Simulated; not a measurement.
# SnCu2Se4Ag, PBE: a self-consistent calculation at fixed positions

Program: an electronic-structure code (development build), plane waves with its own PAW datasets. The cell is a known structure type with other elements put in, then strained and with its atoms displaced. It was generated, and needn't be a real material.

## Input

Lengths are in Å, energies in eV and positions fractional. Keys for the starting density, mixing and convergence are left out.

```yaml
crystal:
  lattice:
    - [-0.143629, 5.720744, -0.060226]
    - [5.746001, -0.143629, -0.078906]
    - [2.877051, 2.846462, -5.540335]
  atoms:
    - { symbol: Sn, position: [0.467995, 0.499484, 0.013175] }
    - { symbol: Cu, position: [0.262008, 0.749995, 0.48698] }
    - { symbol: Cu, position: [0.741881, 0.240469, 0.511503] }
    - { symbol: Se, position: [0.412744, 0.407183, 0.731892] }
    - { symbol: Se, position: [0.597573, 0.140835, 0.265205] }
    - { symbol: Se, position: [0.850635, 0.859843, 0.742257] }
    - { symbol: Se, position: [0.145071, 0.589455, 0.257607] }
    - { symbol: Ag, position: [0.00384, 0.003126, 0.992728] }
kpoints:
  mp_grid: { grid: [4, 4, 4], shift: [0.5, 0.5, 0.5] }
magnetization:
  spin_polarized: false
scf:
  occupations: { method: fermi_dirac }
  lower_state_search: "off"
hamiltonian:
  pseudopotentials: { kind: paw }
  xc: pbe
basis:
  ecutwfc: 420
```

## Result

- Free energy: -48741.1797 eV per cell, -6092.6475 eV per atom (its zero depends on the PAW datasets)
- Energy extrapolated to zero smearing: -48741.1091 eV per cell
- Valence electrons: 135
- k-points at the start of the run: 32
- Spin: not polarised

Electrons near each atom are the smooth valence density's integral over a sphere (radii in Å: Sn 1.40, Cu 1.40, Se 1.40, Ag 1.40). The spheres may overlap, only waves up to 11 Å⁻¹ are summed, and the values aren't ionic charges.

| Atom | Electrons |
|---|---|
| Sn 1 | 12.88 |
| Cu 2 | 18.55 |
| Cu 3 | 18.62 |
| Se 4 | 15.28 |
| Se 5 | 15.19 |
| Se 6 | 15.24 |
| Se 7 | 15.41 |
| Ag 8 | 18.04 |

Long-wave Fourier components of the smooth valence density, as its integral over the cell times exp(-iG·r), in electrons:

| h k l | d, Å | Re | Im |
|---|---|---|---|
| 0 0 1 | 5.468 | -10.9 | -0.36 |
| 0 1 1 | 5.142 | 1.02 | 2.68 |
| 1 0 1 | 5.111 | -0.60 | -1.66 |
| 0 1 0 | 5.023 | 0.54 | -0.60 |
| 1 0 0 | 5.019 | -3.22 | -1.58 |
| 1 -1 0 | 4.156 | -6.35 | 4.55 |
| 1 1 1 | 3.951 | -6.43 | 1.17 |
| 1 -1 -1 | 3.316 | 51.1 | -44.6 |
| 1 -1 1 | 3.301 | 52.7 | 45.4 |
| 1 1 2 | 3.257 | 52.2 | -43.0 |
| 1 1 0 | 3.151 | 51.0 | 45.0 |
| 0 1 2 | 3.118 | 6.13 | 3.98 |
| 1 0 2 | 3.105 | 11.4 | 0.19 |
| 1 0 -1 | 3.043 | 15.9 | -2.63 |

This state isn't known to be the ground state.
